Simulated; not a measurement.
# La2Br2, a composed functional: a self-consistent calculation at fixed positions

Program: an electronic-structure code (development build), plane waves with its own PAW datasets. The cell is a known structure type with other elements put in, then strained and with its atoms displaced. It was generated, and needn't be a real material.

## Input

Lengths are in Å, energies in eV and positions fractional. Keys for the starting density, mixing and convergence are left out.

```yaml
crystal:
  lattice:
    - [4.17384, -0.084387, -0.117502]
    - [-2.160002, 3.692836, 0.062054]
    - [-2.37474, 1.267626, 9.504826]
  atoms:
    - { symbol: La, position: [0.276409, 0.818697, 0.698012] }
    - { symbol: La, position: [0.837973, 0.263445, 0.364108] }
    - { symbol: Br, position: [0.363968, 0.611815, 0.117125] }
    - { symbol: Br, position: [0.598241, 0.360914, 0.873491] }
kpoints:
  mp_grid: { grid: [5, 5, 2], shift: [0.0, 0.5, 0.5] }
magnetization:
  spin_polarized: false
scf:
  occupations: { method: fermi_dirac }
  lower_state_search: "off"
hamiltonian:
  pseudopotentials: { kind: paw }
  xc:
    exchange: { pbe: { weight: 1.0, kappa: 1.167, mu: 0.2525 } }
    correlation: lda
basis:
  ecutwfc: 420
```

## Result

- Free energy: -18405.8167 eV per cell, -4601.4542 eV per atom (its zero depends on the PAW datasets)
- Energy extrapolated to zero smearing: -18405.7238 eV per cell
- Valence electrons: 36
- k-points at the start of the run: 25
- Spin: not polarised

Electrons near each atom are the smooth valence density's integral over a sphere (radii in Å: La 1.40, Br 1.40). The spheres may overlap, only waves up to 11 Å⁻¹ are summed, and the values aren't ionic charges.

| Atom | Electrons |
|---|---|
| La 1 | 8.24 |
| La 2 | 8.13 |
| Br 3 | 6.13 |
| Br 4 | 6.25 |

Long-wave Fourier components of the smooth valence density, as its integral over the cell times exp(-iG·r), in electrons:

| h k l | d, Å | Re | Im |
|---|---|---|---|
| 0 0 1 | 9.434 | -0.28 | 2.13 |
| 0 0 2 | 4.717 | -5.82 | 2.45 |
| 1 -1 -1 | 3.675 | -3.55 | 0.22 |
| 0 1 0 | 3.618 | -3.67 | -0.86 |
| 0 1 1 | 3.533 | -8.64 | 4.15 |
| 1 -1 0 | 3.522 | -8.96 | 0.95 |
| 1 0 0 | 3.509 | -3.75 | -1.36 |
| 1 0 -1 | 3.489 | -9.73 | 1.49 |
| 1 -1 -2 | 3.335 | 0.05 | 2.24 |
| 0 1 -1 | 3.243 | 0.24 | -0.88 |
| 0 0 3 | 3.145 | 2.87 | -5.31 |
| 1 0 1 | 3.119 | -0.69 | -4.40 |
| 1 0 -2 | 3.079 | 10.1 | 0.50 |
| 0 1 2 | 3.067 | 9.16 | -3.19 |

This state isn't known to be the ground state.
